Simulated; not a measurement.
# S4Co2Ag2, PBEsol with spin-orbit coupling: a self-consistent calculation at fixed positions

Program: an electronic-structure code (development build), plane waves with its own PAW datasets. The cell is a known structure type with other elements put in, at an estimated volume. It was generated, and needn't be a real material.

## Input

Lengths are in Å, energies in eV and positions fractional. Keys for the starting density, mixing and convergence are left out.

```yaml
crystal:
  lattice:
    - [3.93111213, 3.92279086, 0.0]
    - [3.93111213, -3.92279086, 0.0]
    - [3.78461674, 0.0, -4.77157989]
  atoms:
    - { symbol: S, position: [0.998, 0.68, 0.773] }
    - { symbol: S, position: [0.68, 0.998, 0.273] }
    - { symbol: Co, position: [0.6173, 0.3747, 0.989], spin: 3, spin_axis: [0.62142, 0.0, -0.78348] }
    - { symbol: Co, position: [0.3747, 0.6173, 0.489], spin: -3, spin_axis: [0.62142, 0.0, -0.78348] }
    - { symbol: S, position: [0.511, 0.275, 0.713] }
    - { symbol: S, position: [0.275, 0.511, 0.213] }
    - { symbol: Ag, position: [0.0947, 0.9053, 0.0] }
    - { symbol: Ag, position: [0.9053, 0.0947, 0.5] }
kpoints:
  mp_grid: { grid: [4, 4, 4], shift: [0.5, 0.5, 0.0] }
magnetization:
  noncollinear: true
  spin_orbit: true
scf:
  occupations: { method: cold, width: 0.168 }
hamiltonian:
  pseudopotentials: { kind: paw_fr }
  xc: pbesol
basis:
  ecutwfc: 420
```

## Result

- Free energy: -28776.2308 eV per cell, -3597.0288 eV per atom (its zero depends on the PAW datasets)
- Energy extrapolated to zero smearing: -28776.2348 eV per cell
- Valence electrons: 96
- k-points at the start of the run: 40
- Spin: spinor wavefunctions
- Total spin moment of the cell: about (0.0, 0.1, 0.0) μB

Electrons near each atom are the smooth valence density's integral over a sphere (radii in Å: S 1.32, Co 1.39, Ag 1.40). The spheres may overlap, only waves up to 11 Å⁻¹ are summed, and the values aren't ionic charges. The spin moments are the program's own, under a smooth weight round each atom that overlaps its neighbours', so an atom can show some of a neighbour's spin and they needn't add up to the total.

| Atom | Electrons | Spin moment (x, y, z), μB |
|---|---|---|
| S 1 | 5.53 | 0.01, 0.00, 0.00 |
| S 2 | 5.53 | -0.01, 0.00, 0.00 |
| Co 3 | 16.99 | 1.51, 0.02, 0.20 |
| Co 4 | 16.99 | -1.51, 0.02, -0.20 |
| S 5 | 5.45 | -0.03, 0.00, 0.00 |
| S 6 | 5.45 | 0.03, 0.00, 0.00 |
| Ag 7 | 18.21 | 0.01, 0.00, 0.00 |
| Ag 8 | 18.21 | -0.01, 0.00, 0.00 |

Long-wave Fourier components of the smooth valence density, as its integral over the cell times exp(-iG·r), in electrons:

| h k l | d, Å | Re | Im |
|---|---|---|---|
| 0 1 0 | 4.845 | 2.39 | -0.55 |
| 1 0 0 | 4.845 | 2.39 | -0.55 |
| 0 1 1 | 4.755 | 0.84 | -3.51 |
| 1 0 1 | 4.755 | -0.84 | 3.51 |
| 1 -1 0 | 3.923 | 9.85 | 0.00 |
| 1 1 0 | 3.080 | 49.8 | 11.3 |
| 1 -1 1 | 3.030 | 11.5 | -48.1 |
| 1 -1 -1 | 3.030 | -11.5 | -48.1 |
| 1 1 2 | 2.989 | 51.7 | -5.37 |
| 0 1 -1 | 2.786 | -1.92 | -1.08 |
| 1 0 -1 | 2.786 | 1.92 | 1.08 |
| 0 2 1 | 2.776 | -1.58 | 37.5 |
| 2 0 1 | 2.776 | 1.58 | -37.5 |
| 0 1 2 | 2.735 | 2.03 | -1.45 |

This state isn't known to be the ground state.
